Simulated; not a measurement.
# SeMg, r2SCAN: a self-consistent calculation at fixed positions

Program: an electronic-structure code (development build), plane waves with its own PAW datasets. The cell is a known structure type with other elements put in, then strained and with its atoms displaced. It was generated, and needn't be a real material.

## Input

Lengths are in Å, energies in eV and positions fractional. Keys for the starting density, mixing and convergence are left out.

```yaml
crystal:
  lattice:
    - [-6.6e-05, 2.67777, 2.677815]
    - [2.67775, 0.000116, 2.677633]
    - [2.677913, 2.677751, -4.7e-05]
  atoms:
    - { symbol: Se, position: [0.073444, 0.973156, 0.928079] }
    - { symbol: Mg, position: [0.466813, 0.478783, 0.541929] }
kpoints:
  mp_grid: { grid: [6, 6, 6], shift: [0.0, 0.0, 0.0] }
magnetization:
  spin_polarized: false
scf:
  occupations: { method: cold, width: 0.0319 }
  lower_state_search: "off"
hamiltonian:
  pseudopotentials: { kind: paw }
  xc: r2scan
basis:
  ecutwfc: 500
```

## Result

- Free energy: -7407.0932 eV per cell, -3703.5466 eV per atom (its zero depends on the PAW datasets)
- Energy extrapolated to zero smearing: -7407.0932 eV per cell
- Valence electrons: 26
- k-points at the start of the run: 112
- Spin: not polarised

Electrons near each atom are the smooth valence density's integral over a sphere (radii in Å: Se 1.40, Mg 1.40). The spheres may overlap, only waves up to 11 Å⁻¹ are summed, and the values aren't ionic charges.

| Atom | Electrons |
|---|---|
| Se 1 | 15.35 |
| Mg 2 | 9.09 |

Long-wave Fourier components of the smooth valence density, as its integral over the cell times exp(-iG·r), in electrons:

| h k l | d, Å | Re | Im |
|---|---|---|---|
| 1 0 0 | 3.092 | 3.04 | -6.55 |
| 0 0 1 | 3.092 | 3.18 | 6.84 |
| 1 1 1 | 3.092 | 3.96 | 1.23 |
| 0 1 0 | 3.092 | 3.98 | 0.94 |
| 0 1 1 | 2.678 | 14.9 | 4.98 |
| 1 1 0 | 2.678 | 16.0 | -0.65 |
| 1 0 1 | 2.678 | 16.8 | -0.47 |
| 1 0 -1 | 1.894 | 9.40 | -3.23 |
| 1 1 2 | 1.893 | 11.4 | 3.15 |
| 2 1 1 | 1.893 | 12.3 | -0.59 |
| 1 -1 0 | 1.893 | 11.4 | -3.88 |
| 1 2 1 | 1.893 | 12.3 | 3.51 |
| 0 1 -1 | 1.893 | 12.1 | 0.12 |
| 0 1 2 | 1.615 | -1.67 | 7.25 |

This state isn't known to be the ground state.
